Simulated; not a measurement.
# TbRe4Ga8, PBE: a self-consistent calculation at fixed positions

Program: an electronic-structure code (development build), plane waves with its own PAW datasets. The cell is a known structure type with other elements put in, then strained and with its atoms displaced. It was generated, and needn't be a real material.

## Input

Lengths are in Å, energies in eV and positions fractional. Keys for the starting density, mixing and convergence are left out.

```yaml
crystal:
  lattice:
    - [-0.027206, 0.021886, 5.268824]
    - [4.342346, -4.366877, 2.593206]
    - [4.347703, 4.345029, -2.638877]
  atoms:
    - { symbol: Tb, position: [0.034263, 0.981188, 0.008467] }
    - { symbol: Re, position: [0.514179, 0.00318, 0.49905] }
    - { symbol: Re, position: [0.484063, 0.517571, 0.018679] }
    - { symbol: Re, position: [0.002625, 0.00338, 0.491599] }
    - { symbol: Re, position: [0.025747, 0.479312, 0.996486] }
    - { symbol: Ga, position: [0.980565, 0.348488, 0.340077] }
    - { symbol: Ga, position: [0.345179, 0.657706, 0.330482] }
    - { symbol: Ga, position: [0.985752, 0.66761, 0.655586] }
    - { symbol: Ga, position: [0.636076, 0.348532, 0.659775] }
    - { symbol: Ga, position: [0.500043, 0.785199, 0.759839] }
    - { symbol: Ga, position: [0.292311, 0.204075, 0.768911] }
    - { symbol: Ga, position: [0.515833, 0.197383, 0.233863] }
    - { symbol: Ga, position: [0.693942, 0.796513, 0.206032] }
kpoints:
  mp_grid: { grid: [4, 3, 3], shift: [0.0, 0.5, 0.0] }
magnetization:
  spin_polarized: false
scf:
  occupations: { method: fermi_dirac }
  lower_state_search: "off"
hamiltonian:
  pseudopotentials: { kind: paw }
  xc: pbe
basis:
  ecutwfc: 420
```

## Result

- Free energy: -83674.3543 eV per cell, -6436.4888 eV per atom (its zero depends on the PAW datasets)
- Energy extrapolated to zero smearing: -83673.8753 eV per cell
- Valence electrons: 183
- k-points at the start of the run: 19
- Spin: not polarised

Electrons near each atom are the smooth valence density's integral over a sphere (radii in Å: Tb 1.40, Re 1.40, Ga 1.40). The spheres may overlap, only waves up to 11 Å⁻¹ are summed, and the values aren't ionic charges.

| Atom | Electrons |
|---|---|
| Tb 1 | 17.00 |
| Re 2 | 14.16 |
| Re 3 | 14.01 |
| Re 4 | 14.07 |
| Re 5 | 13.93 |
| Ga 6 | 12.31 |
| Ga 7 | 12.47 |
| Ga 8 | 12.33 |
| Ga 9 | 12.28 |
| Ga 10 | 12.50 |
| Ga 11 | 12.57 |
| Ga 12 | 12.71 |
| Ga 13 | 12.60 |

Long-wave Fourier components of the smooth valence density, as its integral over the cell times exp(-iG·r), in electrons:

| h k l | d, Å | Re | Im |
|---|---|---|---|
| 0 1 0 | 6.175 | 3.89 | 2.40 |
| 0 0 1 | 6.145 | -1.88 | -3.03 |
| 1 0 0 | 4.528 | -5.33 | -3.06 |
| 1 0 -1 | 4.526 | -0.18 | -6.85 |
| 1 1 -1 | 4.495 | 1.20 | 2.18 |
| 1 1 0 | 4.484 | -1.33 | -1.10 |
| 0 1 -1 | 4.367 | -15.7 | 3.69 |
| 0 1 1 | 4.345 | -15.7 | 2.31 |
| 1 -1 0 | 3.158 | 5.11 | 0.33 |
| 1 -1 -1 | 3.153 | 1.65 | -1.56 |
| 1 0 1 | 3.136 | 10.3 | -5.12 |
| 1 0 -2 | 3.134 | 14.1 | -8.20 |
| 1 1 -2 | 3.127 | 9.75 | 0.43 |
| 1 2 -1 | 3.122 | 2.52 | 0.62 |

This state isn't known to be the ground state.
